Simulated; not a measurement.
# CaAuBiPt4Sb8, r2SCAN: a self-consistent calculation at fixed positions

Program: an electronic-structure code (development build), plane waves with its own PAW datasets. The cell is a stack of two films. It was generated, and needn't be a real material.

## Input

Lengths are in Å, energies in eV and positions fractional. Keys for the starting density, mixing and convergence are left out.

```yaml
crystal:
  lattice:
    - [6.68138, -0.029188, 0.02893]
    - [0.024782, -5.790601, -0.074285]
    - [0.042016, 0.127068, 9.661176]
  atoms:
    - { symbol: Ca, position: [0.197971, 0.735623, 0.124659] }
    - { symbol: Au, position: [0.404715, 0.221196, 0.098135] }
    - { symbol: Bi, position: [0.706851, 0.739119, 0.120343] }
    - { symbol: Pt, position: [0.63, 0.809915, 0.792822] }
    - { symbol: Pt, position: [0.123247, 0.294579, 0.782244] }
    - { symbol: Pt, position: [0.09313, 0.779746, 0.437799] }
    - { symbol: Pt, position: [0.601827, 0.265492, 0.42311] }
    - { symbol: Sb, position: [0.998018, 0.105502, 0.331216] }
    - { symbol: Sb, position: [0.71731, 0.662802, 0.499847] }
    - { symbol: Sb, position: [0.462372, 0.391281, 0.855642] }
    - { symbol: Sb, position: [0.245835, 0.875214, 0.721749] }
    - { symbol: Sb, position: [0.250197, 0.389272, 0.501004] }
    - { symbol: Sb, position: [0.501669, 0.884117, 0.305526] }
    - { symbol: Sb, position: [0.76615, 0.109438, 0.70429] }
    - { symbol: Sb, position: [0.991402, 0.623101, 0.888892] }
kpoints:
  mp_grid: { grid: [3, 3, 2], shift: [0.5, 0.0, 0.0] }
magnetization:
  spin_polarized: false
scf:
  occupations: { method: gaussian, width: 0.2748 }
  lower_state_search: "off"
hamiltonian:
  pseudopotentials: { kind: paw }
  xc: r2scan
basis:
  ecutwfc: 500
```

## Result

- Free energy: -129532.8406 eV per cell, -8635.5227 eV per atom (its zero depends on the PAW datasets)
- Energy extrapolated to zero smearing: -129532.7202 eV per cell
- Valence electrons: 236
- k-points at the start of the run: 10
- Spin: not polarised

Electrons near each atom are the smooth valence density's integral over a sphere (radii in Å: Ca 1.40, Au 1.40, Bi 1.40, Pt 1.40, Sb 1.40). The spheres may overlap, only waves up to 11 Å⁻¹ are summed, and the values aren't ionic charges.

| Atom | Electrons |
|---|---|
| Ca 1 | 8.57 |
| Au 2 | 17.83 |
| Bi 3 | 13.09 |
| Pt 4 | 17.40 |
| Pt 5 | 17.42 |
| Pt 6 | 17.34 |
| Pt 7 | 17.15 |
| Sb 8 | 13.38 |
| Sb 9 | 13.18 |
| Sb 10 | 13.28 |
| Sb 11 | 13.16 |
| Sb 12 | 13.18 |
| Sb 13 | 13.57 |
| Sb 14 | 13.52 |
| Sb 15 | 13.51 |

Long-wave Fourier components of the smooth valence density, as its integral over the cell times exp(-iG·r), in electrons:

| h k l | d, Å | Re | Im |
|---|---|---|---|
| 0 0 1 | 9.659 | -18.4 | 14.2 |
| 1 0 0 | 6.681 | -14.4 | -6.49 |
| 0 1 0 | 5.789 | 7.24 | 8.45 |
| 1 0 1 | 5.517 | -9.96 | 4.22 |
| 1 0 -1 | 5.472 | -11.3 | -16.7 |
| 0 1 -1 | 5.023 | -12.4 | 14.4 |
| 0 1 1 | 4.909 | -3.75 | -9.82 |
| 0 0 2 | 4.829 | -14.9 | 32.4 |
| 1 1 0 | 4.394 | -20.6 | 21.7 |
| 1 -1 0 | 4.356 | 16.3 | -5.64 |
| 1 1 -1 | 4.021 | -26.8 | 10.5 |
| 1 -1 1 | 4.009 | -14.2 | -2.06 |
| 1 1 1 | 3.979 | -24.2 | -6.23 |
| 1 -1 -1 | 3.934 | 25.9 | -5.17 |

This state isn't known to be the ground state.
